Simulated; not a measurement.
# Cu2Sb2K4, PBE: a self-consistent calculation at fixed positions

Program: an electronic-structure code (development build), plane waves with its own PAW datasets. The cell is a known structure type with other elements put in, at an estimated volume. It was generated, and needn't be a real material.

## Input

Lengths are in Å, energies in eV and positions fractional. Keys for the starting density, mixing and convergence are left out.

```yaml
crystal:
  lattice:
    - [5.109438, 4.113481, 0.0]
    - [5.109438, -4.113481, 0.0]
    - [0.0, 0.0, -6.246834]
  atoms:
    - { symbol: Cu, position: [0.5, 0.5, 0.0] }
    - { symbol: Cu, position: [0.5, 0.5, 0.5] }
    - { symbol: Sb, position: [0.2405, 0.7595, 0.75] }
    - { symbol: Sb, position: [0.7595, 0.2405, 0.25] }
    - { symbol: K, position: [0.6861, 0.9685, 0.75] }
    - { symbol: K, position: [0.3139, 0.0315, 0.25] }
    - { symbol: K, position: [0.9685, 0.6861, 0.25] }
    - { symbol: K, position: [0.0315, 0.3139, 0.75] }
kpoints:
  mp_grid: { grid: [3, 3, 3], shift: [0.0, 0.0, 0.5] }
magnetization:
  spin_polarized: false
scf:
  occupations: { method: gaussian, width: 0.0236 }
  lower_state_search: "off"
hamiltonian:
  pseudopotentials: { kind: paw }
  xc: pbe
basis:
  ecutwfc: 420
```

## Result

- Free energy: -32372.8565 eV per cell, -4046.6071 eV per atom (its zero depends on the PAW datasets)
- Energy extrapolated to zero smearing: -32372.8565 eV per cell
- Valence electrons: 104
- k-points at the start of the run: 8
- Spin: not polarised

Electrons near each atom are the smooth valence density's integral over a sphere (radii in Å: Cu 1.40, Sb 1.40, K 1.40). The spheres may overlap, only waves up to 11 Å⁻¹ are summed, and the values aren't ionic charges.

| Atom | Electrons |
|---|---|
| Cu 1 | 18.26 |
| Cu 2 | 18.26 |
| Sb 3 | 13.17 |
| Sb 4 | 13.17 |
| K 5 | 7.84 |
| K 6 | 7.84 |
| K 7 | 7.84 |
| K 8 | 7.84 |

Long-wave Fourier components of the smooth valence density, as its integral over the cell times exp(-iG·r), in electrons:

| h k l | d, Å | Re | Im |
|---|---|---|---|
| 0 1 0 | 6.408 | -25.1 | 0.00 |
| 1 0 0 | 6.408 | -25.1 | 0.00 |
| 1 1 0 | 5.109 | 43.3 | 0.00 |
| 0 1 1 | 4.473 | -13.8 | 0.00 |
| 0 1 -1 | 4.473 | 13.8 | 0.00 |
| 1 0 1 | 4.473 | 13.8 | 0.00 |
| 1 0 -1 | 4.473 | -13.8 | 0.00 |
| 1 -1 0 | 4.114 | 5.26 | 0.00 |
| 1 -1 1 | 3.436 | -19.6 | 0.00 |
| 1 -1 -1 | 3.436 | 19.6 | 0.00 |
| 0 2 0 | 3.204 | 13.9 | 0.00 |
| 2 0 0 | 3.204 | 13.9 | 0.00 |
| 1 2 0 | 3.147 | -41.8 | 0.00 |
| 2 1 0 | 3.147 | -41.8 | 0.00 |

This state isn't known to be the ground state.
